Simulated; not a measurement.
# Sr4Pd4In2, PBE: a self-consistent calculation at fixed positions

Program: an electronic-structure code (development build), plane waves with its own PAW datasets. The cell is strained, with displaced atoms. It was generated, and needn't be a real material.

## Input

Lengths are in Å, energies in eV and positions fractional. Keys for the starting density, mixing and convergence are left out.

```yaml
crystal:
  lattice:
    - [-0.038346, 6.290012, -0.020206]
    - [5.267035, -3.178323, 0.035481]
    - [1.926935, 0.01454, -8.354396]
  atoms:
    - { symbol: Sr, position: [0.484032, 0.709078, 0.649385] }
    - { symbol: Sr, position: [0.782022, 0.268078, 0.873467] }
    - { symbol: Sr, position: [0.531373, 0.313735, 0.35301] }
    - { symbol: Sr, position: [0.191749, 0.674563, 0.140619] }
    - { symbol: Pd, position: [0.278517, 0.264519, 0.010635] }
    - { symbol: Pd, position: [0.025024, 0.755043, 0.500013] }
    - { symbol: Pd, position: [0.737373, 0.731002, 0.008438] }
    - { symbol: Pd, position: [0.988342, 0.266863, 0.487649] }
    - { symbol: In, position: [0.169968, 0.01332, 0.754024] }
    - { symbol: In, position: [0.854549, 0.97974, 0.253282] }
kpoints:
  mp_grid: { grid: [4, 4, 2], shift: [0.0, 0.5, 0.0] }
magnetization:
  spin_polarized: false
scf:
  occupations: { method: fermi_dirac }
  lower_state_search: "off"
hamiltonian:
  pseudopotentials: { kind: paw }
  xc: pbe
basis:
  ecutwfc: 420
```

## Result

- Free energy: -53270.1390 eV per cell, -5327.0139 eV per atom (its zero depends on the PAW datasets)
- Energy extrapolated to zero smearing: -53270.0495 eV per cell
- Valence electrons: 138
- k-points at the start of the run: 16
- Spin: not polarised

Electrons near each atom are the smooth valence density's integral over a sphere (radii in Å: Sr 1.40, Pd 1.40, In 1.40). The spheres may overlap, only waves up to 11 Å⁻¹ are summed, and the values aren't ionic charges.

| Atom | Electrons |
|---|---|
| Sr 1 | 8.01 |
| Sr 2 | 8.02 |
| Sr 3 | 8.03 |
| Sr 4 | 8.03 |
| Pd 5 | 17.20 |
| Pd 6 | 17.17 |
| Pd 7 | 17.21 |
| Pd 8 | 17.16 |
| In 9 | 11.45 |
| In 10 | 11.52 |

Long-wave Fourier components of the smooth valence density, as its integral over the cell times exp(-iG·r), in electrons:

| h k l | d, Å | Re | Im |
|---|---|---|---|
| 0 0 1 | 8.364 | 1.27 | -3.80 |
| 1 -1 0 | 5.392 | 27.9 | -1.97 |
| 1 0 0 | 5.327 | 28.2 | -0.97 |
| 0 1 0 | 5.119 | 7.72 | 0.07 |
| 0 1 1 | 4.869 | -1.95 | 1.80 |
| 1 -1 -1 | 4.778 | 18.0 | 1.84 |
| 1 0 1 | 4.759 | -14.4 | -2.00 |
| 1 -1 1 | 4.320 | 29.4 | -4.03 |
| 1 0 -1 | 4.267 | -31.0 | 4.38 |
| 0 0 2 | 4.182 | 32.7 | -0.15 |
| 0 1 -1 | 3.992 | -1.75 | -3.71 |
| 0 1 2 | 3.657 | 2.80 | 0.81 |
| 1 0 2 | 3.499 | 3.54 | 2.66 |
| 1 -1 -2 | 3.497 | 3.44 | 1.73 |

This state isn't known to be the ground state.
